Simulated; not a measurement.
# HgO2, a composed functional: a self-consistent calculation at fixed positions

Program: an electronic-structure code (development build), plane waves with its own PAW datasets. The system is an isolated atom, molecule or cluster in a periodic box.

## Input

Lengths are in Å, energies in eV and positions fractional. Keys for the starting density, mixing and convergence are left out.

```yaml
crystal:
  lattice:
    - [14.008162, 0.0, 0.0]
    - [0.0, 14.008162, 0.0]
    - [0.0, 0.0, 14.008162]
  atoms:
    - { symbol: Hg, position: [0.5, 0.5, 0.5] }
    - { symbol: O, position: [0.597811783, 0.5, 0.567855019] }
    - { symbol: O, position: [0.402188217, 0.5, 0.567855019] }
kpoints:
  mp_grid: { grid: [1, 1, 1], shift: [0.0, 0.0, 0.0] }
magnetization:
  spin_polarized: false
scf:
  occupations: { method: gaussian, width: 0.0675 }
  lower_state_search: "off"
hamiltonian:
  pseudopotentials: { kind: paw }
  xc: { exchange: { b88: 0.79, rpbe: 0.21 }, correlation: lda }
basis:
  ecutwfc: 420
```

## Result

- Free energy: -15086.8701 eV per cell, -5028.9567 eV per atom (its zero depends on the PAW datasets)
- Energy extrapolated to zero smearing: -15086.8701 eV per cell
- Valence electrons: 32
- k-points at the start of the run: 1
- Spin: not polarised

Electrons near each atom are the smooth valence density's integral over a sphere (radii in Å: Hg 1.40, O 0.95). The spheres may overlap, only waves up to 11 Å⁻¹ are summed, and the values aren't ionic charges.

| Atom | Electrons |
|---|---|
| Hg 1 | 19.89 |
| O 2 | 5.74 |
| O 3 | 5.74 |

Long-wave Fourier components of the smooth valence density, as its integral over the cell times exp(-iG·r), in electrons:

| h k l | d, Å | Re | Im |
|---|---|---|---|
| 0 0 1 | 14.008 | -30.2 | 5.12 |
| 0 1 0 | 14.008 | -31.3 | 0.00 |
| 1 0 0 | 14.008 | -29.0 | 0.00 |
| 0 1 1 | 9.905 | 29.6 | -5.02 |
| 0 1 -1 | 9.905 | 29.6 | 5.02 |
| 1 0 1 | 9.905 | 27.5 | -4.10 |
| 1 0 -1 | 9.905 | 27.5 | 4.10 |
| 1 1 0 | 9.905 | 28.4 | 0.00 |
| 1 -1 0 | 9.905 | 28.4 | 0.00 |
| 1 1 1 | 8.088 | -27.0 | 4.03 |
| 1 1 -1 | 8.088 | -27.0 | -4.03 |
| 1 -1 1 | 8.088 | -27.0 | 4.03 |
| 1 -1 -1 | 8.088 | -27.0 | -4.03 |
| 0 0 2 | 7.004 | 25.4 | -8.83 |

This state isn't known to be the ground state.
